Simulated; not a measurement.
# Pd12Cm4, PBE: a self-consistent calculation at fixed positions

Program: an electronic-structure code (development build), plane waves with its own PAW datasets. The cell is disordered. It was generated, and needn't be a real material.

## Input

Lengths are in Å, energies in eV and positions fractional. Keys for the starting density, mixing and convergence are left out.

```yaml
crystal:
  lattice:
    - [6.904924, -0.297368, 0.235526]
    - [-1.760087, 7.006765, -0.06794]
    - [1.524444, -0.120063, 6.635543]
  atoms:
    - { symbol: Pd, position: [0.585419, 0.512191, 0.066414] }
    - { symbol: Pd, position: [0.665718, 0.868811, 0.848225] }
    - { symbol: Pd, position: [0.941603, 0.647088, 0.694143] }
    - { symbol: Pd, position: [0.480335, 0.274154, 0.372488] }
    - { symbol: Pd, position: [0.303086, 0.613937, 0.938592] }
    - { symbol: Pd, position: [0.190878, 0.373631, 0.657327] }
    - { symbol: Pd, position: [0.801796, 0.159089, 0.160023] }
    - { symbol: Pd, position: [0.956002, 0.70634, 0.108558] }
    - { symbol: Pd, position: [0.404317, 0.077905, 0.047306] }
    - { symbol: Pd, position: [0.500934, 0.051352, 0.646704] }
    - { symbol: Pd, position: [0.429111, 0.796379, 0.253539] }
    - { symbol: Pd, position: [0.780715, 0.286972, 0.81747] }
    - { symbol: Cm, position: [0.92989, 0.060372, 0.487553] }
    - { symbol: Cm, position: [0.648673, 0.659802, 0.478226] }
    - { symbol: Cm, position: [0.084522, 0.020743, 0.849448] }
    - { symbol: Cm, position: [0.076007, 0.462646, 0.3226] }
kpoints:
  mp_grid: { grid: [3, 3, 3], shift: [0.5, 0.0, 0.5] }
magnetization:
  spin_polarized: false
scf:
  occupations: { method: fermi_dirac }
  lower_state_search: "off"
hamiltonian:
  pseudopotentials: { kind: paw }
  xc: pbe
basis:
  ecutwfc: 420
```

## Result

- Free energy: -148437.4954 eV per cell, -9277.3435 eV per atom (its zero depends on the PAW datasets)
- Energy extrapolated to zero smearing: -148436.2651 eV per cell
- Valence electrons: 288
- k-points at the start of the run: 14
- Spin: not polarised

Electrons near each atom are the smooth valence density's integral over a sphere (radii in Å: Pd 1.40, Cm 1.40). The spheres may overlap, only waves up to 11 Å⁻¹ are summed, and the values aren't ionic charges.

| Atom | Electrons |
|---|---|
| Pd 1 | 17.31 |
| Pd 2 | 17.46 |
| Pd 3 | 17.33 |
| Pd 4 | 17.35 |
| Pd 5 | 17.35 |
| Pd 6 | 17.42 |
| Pd 7 | 17.33 |
| Pd 8 | 17.34 |
| Pd 9 | 17.31 |
| Pd 10 | 17.34 |
| Pd 11 | 17.27 |
| Pd 12 | 17.38 |
| Cm 13 | 15.72 |
| Cm 14 | 15.62 |
| Cm 15 | 15.70 |
| Cm 16 | 15.64 |

Long-wave Fourier components of the smooth valence density, as its integral over the cell times exp(-iG·r), in electrons:

| h k l | d, Å | Re | Im |
|---|---|---|---|
| 0 1 0 | 6.924 | 0.36 | -0.22 |
| 0 0 1 | 6.580 | 18.6 | 8.16 |
| 1 0 0 | 6.425 | -11.4 | 19.4 |
| 1 -1 0 | 5.527 | -12.2 | 11.0 |
| 1 0 1 | 5.292 | -11.6 | 18.8 |
| 0 1 -1 | 4.789 | 1.71 | 3.85 |
| 1 -1 1 | 4.774 | -17.7 | -4.95 |
| 0 1 1 | 4.751 | 6.67 | 29.9 |
| 1 1 0 | 4.173 | -15.0 | 12.3 |
| 1 0 -1 | 4.119 | -5.22 | -18.2 |
| 1 -1 -1 | 3.841 | -10.2 | -14.4 |
| 1 1 1 | 3.800 | 23.6 | -23.4 |
| 1 -2 0 | 3.472 | -6.60 | -15.3 |
| 0 2 0 | 3.462 | -0.13 | -36.8 |

This state isn't known to be the ground state.
